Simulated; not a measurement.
# Rb2Br6H, r2SCANh: a self-consistent calculation at fixed positions

Program: an electronic-structure code (development build), plane waves with its own PAW datasets. The cell is a known structure type with other elements put in, at an estimated volume. It was generated, and needn't be a real material.

## Input

Lengths are in Å, energies in eV and positions fractional. Keys for the starting density, mixing and convergence are left out.

```yaml
crystal:
  lattice:
    - [0.0, 5.232791, 5.232791]
    - [5.232791, 0.0, 5.232791]
    - [5.232791, 5.232791, 0.0]
  atoms:
    - { symbol: Rb, position: [0.25, 0.25, 0.25] }
    - { symbol: Rb, position: [0.75, 0.75, 0.75] }
    - { symbol: Br, position: [0.75979, 0.24021, 0.24021] }
    - { symbol: Br, position: [0.24021, 0.75979, 0.24021] }
    - { symbol: Br, position: [0.24021, 0.75979, 0.75979] }
    - { symbol: Br, position: [0.75979, 0.24021, 0.75979] }
    - { symbol: Br, position: [0.24021, 0.24021, 0.75979] }
    - { symbol: Br, position: [0.75979, 0.75979, 0.24021] }
    - { symbol: H, position: [0.0, 0.0, 0.0] }
kpoints:
  mp_grid: { grid: [2, 2, 2], shift: [0, 0, 0] }
magnetization:
  spin_polarized: false
scf:
  occupations: { method: fermi_dirac }
hamiltonian:
  pseudopotentials: { kind: paw }
  xc: r2scanh
basis:
  ecutwfc: 500
```

## Result

The hybrid ran on the mesh above. Its free energy and density were then corrected to a 3×3×3 mesh, by adding the change that an r2SCAN run showed between the two meshes.

- Free energy: -23330.8516 eV per cell, -2592.3168 eV per atom (its zero depends on the PAW datasets)
- Valence electrons: 61
- k-points at the start of the run: 3
- Spin: not polarised

Electrons near each atom are the smooth valence density's integral over a sphere (radii in Å: Rb 1.40, Br 1.40, H 0.66). The spheres may overlap, only waves up to 11 Å⁻¹ are summed, and the values aren't ionic charges.

| Atom | Electrons |
|---|---|
| Rb 1 | 7.44 |
| Rb 2 | 7.44 |
| Br 3 | 5.89 |
| Br 4 | 5.89 |
| Br 5 | 5.89 |
| Br 6 | 5.89 |
| Br 7 | 5.89 |
| Br 8 | 5.89 |
| H 9 | 0.32 |

Long-wave Fourier components of the smooth valence density, as its integral over the cell times exp(-iG·r), in electrons:

| h k l | d, Å | Re | Im |
|---|---|---|---|
| 0 1 0 | 6.042 | 2.85 | 0.00 |
| 1 0 0 | 6.042 | 2.85 | 0.00 |
| 1 1 1 | 6.042 | 2.85 | 0.00 |
| 0 0 1 | 6.042 | 2.85 | 0.00 |
| 0 1 1 | 5.233 | -1.93 | 0.00 |
| 1 0 1 | 5.233 | -1.93 | 0.00 |
| 1 1 0 | 5.233 | -1.93 | 0.00 |
| 1 -1 0 | 3.700 | 3.24 | 0.00 |
| 1 2 1 | 3.700 | 3.24 | 0.00 |
| 2 1 1 | 3.700 | 3.24 | 0.00 |
| 0 1 -1 | 3.700 | 3.24 | 0.00 |
| 1 0 -1 | 3.700 | 3.24 | 0.00 |
| 1 1 2 | 3.700 | 3.24 | 0.00 |
| 0 2 1 | 3.155 | 0.08 | 0.00 |

This state isn't known to be the ground state.
